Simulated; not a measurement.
# Fe2ZnSnS4, PBE: a self-consistent calculation at fixed positions

Program: an electronic-structure code (development build), plane waves with its own PAW datasets. The cell is a known structure type with other elements put in, then strained and with its atoms displaced. It was generated, and needn't be a real material.

## Input

Lengths are in Å, energies in eV and positions fractional. Keys for the starting density, mixing and convergence are left out.

```yaml
crystal:
  lattice:
    - [0.015704, 5.407089, 0.059718]
    - [5.490732, 0.015704, -0.057474]
    - [2.810593, 2.651782, -5.419203]
  atoms:
    - { symbol: Fe, position: [0.975459, 0.97955, 0.019798] }
    - { symbol: Fe, position: [0.762449, 0.223337, 0.516521] }
    - { symbol: Zn, position: [0.261965, 0.754413, 0.50468] }
    - { symbol: Sn, position: [0.46928, 0.49927, 0.974467] }
    - { symbol: S, position: [0.343917, 0.890503, 0.741881] }
    - { symbol: S, position: [0.085311, 0.121608, 0.268525] }
    - { symbol: S, position: [0.877798, 0.374866, 0.778841] }
    - { symbol: S, position: [0.627694, 0.624419, 0.282007] }
kpoints:
  mp_grid: { grid: [4, 4, 4], shift: [0.5, 0.5, 0.0] }
magnetization:
  spin_polarized: false
scf:
  occupations: { method: fermi_dirac }
  lower_state_search: "off"
hamiltonian:
  pseudopotentials: { kind: paw }
  xc: pbe
basis:
  ecutwfc: 420
```

## Result

- Free energy: -21912.4329 eV per cell, -2739.0541 eV per atom (its zero depends on the PAW datasets)
- Energy extrapolated to zero smearing: -21912.2804 eV per cell
- Valence electrons: 82
- k-points at the start of the run: 32
- Spin: not polarised

Electrons near each atom are the smooth valence density's integral over a sphere (radii in Å: Fe 1.40, Zn 1.40, Sn 1.40, S 1.32). The spheres may overlap, only waves up to 11 Å⁻¹ are summed, and the values aren't ionic charges.

| Atom | Electrons |
|---|---|
| Fe 1 | 15.75 |
| Fe 2 | 15.65 |
| Zn 3 | 11.54 |
| Sn 4 | 12.42 |
| S 5 | 5.56 |
| S 6 | 5.54 |
| S 7 | 5.47 |
| S 8 | 5.40 |

Long-wave Fourier components of the smooth valence density, as its integral over the cell times exp(-iG·r), in electrons:

| h k l | d, Å | Re | Im |
|---|---|---|---|
| 0 0 1 | 5.418 | -0.14 | 1.82 |
| 0 1 1 | 4.939 | 1.43 | 1.22 |
| 1 0 0 | 4.881 | 4.77 | 4.08 |
| 0 1 0 | 4.856 | 5.78 | -2.02 |
| 1 0 1 | 4.795 | 4.57 | -6.53 |
| 1 1 1 | 3.864 | -0.41 | 6.89 |
| 1 -1 0 | 3.840 | 0.52 | 5.51 |
| 1 -1 -1 | 3.179 | 37.8 | 11.3 |
| 1 1 0 | 3.147 | 40.7 | -6.10 |
| 1 1 2 | 3.144 | 40.7 | 12.6 |
| 1 -1 1 | 3.089 | 38.9 | -13.7 |
| 0 1 2 | 3.047 | 4.10 | -8.16 |
| 1 0 -1 | 3.035 | 3.17 | 0.12 |
| 0 1 -1 | 2.989 | -0.35 | 6.02 |

This state isn't known to be the ground state.
